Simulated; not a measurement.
# Fe2, PBE: a self-consistent calculation at fixed positions

Program: an electronic-structure code (development build), plane waves with its own PAW datasets. The cell is a known structure type with other elements put in, at an estimated volume. It was generated, and needn't be a real material.

## Input

Lengths are in Å, energies in eV and positions fractional. Keys for the starting density, mixing and convergence are left out.

```yaml
crystal:
  lattice:
    - [2.87575233, 0.0, 0.0]
    - [0.0, 2.87575233, 0.0]
    - [0.0, 0.0, 2.87575233]
  atoms:
    - { symbol: Fe, position: [0.0, 0.0, 0.0], spin: 2.8, spin_axis: [-0.50392, 0.7666, 0.39798] }
    - { symbol: Fe, position: [0.5, 0.5, 0.5], spin: 2.8, spin_axis: [-0.79889, -0.23848, -0.55217] }
kpoints:
  mp_grid: { grid: [6, 6, 6], shift: [0.0, 0.0, 0.0] }
magnetization:
  noncollinear: true
  spin_orbit: false
scf:
  occupations: { method: fermi_dirac, width: 0.1346 }
hamiltonian:
  pseudopotentials: { kind: paw }
  xc: pbe
basis:
  ecutwfc: 420
```

## Result

The moments were held by a constraint that the input above leaves out: spin_locking {"lock_directions": true}.

- Free energy: -8960.6505 eV per cell, -4480.3253 eV per atom (its zero depends on the PAW datasets)
- Energy extrapolated to zero smearing: -8960.5617 eV per cell
- Valence electrons: 32
- k-points at the start of the run: 20
- Spin: spinor wavefunctions
- Total spin moment of the cell: about (-2.9, 1.2, -0.3) μB

Electrons near each atom are the smooth valence density's integral over a sphere (radii in Å: Fe 1.40). The spheres may overlap, only waves up to 11 Å⁻¹ are summed, and the values aren't ionic charges. The spin moments are the program's own, under a smooth weight round each atom that overlaps its neighbours', so an atom can show some of a neighbour's spin and they needn't add up to the total.

| Atom | Electrons | Spin moment (x, y, z), μB |
|---|---|---|
| Fe 1 | 15.85 | -1.13, 1.66, 0.84 |
| Fe 2 | 15.85 | -1.76, -0.49, -1.18 |

Long-wave Fourier components of the smooth valence density, as its integral over the cell times exp(-iG·r), in electrons:

| h k l | d, Å | Re | Im |
|---|---|---|---|
| 0 1 1 | 2.034 | 17.0 | 0.00 |
| 0 1 -1 | 2.034 | 17.0 | 0.00 |
| 1 0 1 | 2.034 | 17.0 | 0.00 |
| 1 0 -1 | 2.034 | 17.0 | 0.00 |
| 1 1 0 | 2.034 | 17.0 | 0.00 |
| 1 -1 0 | 2.034 | 17.0 | 0.00 |
| 0 0 2 | 1.438 | 11.1 | 0.00 |
| 0 2 0 | 1.438 | 11.1 | 0.00 |
| 2 0 0 | 1.438 | 11.1 | 0.00 |
| 1 1 2 | 1.174 | 7.58 | 0.00 |
| 1 1 -2 | 1.174 | 7.58 | 0.00 |
| 1 2 1 | 1.174 | 7.58 | 0.00 |
| 1 2 -1 | 1.174 | 7.58 | 0.00 |
| 1 -2 1 | 1.174 | 7.58 | 0.00 |
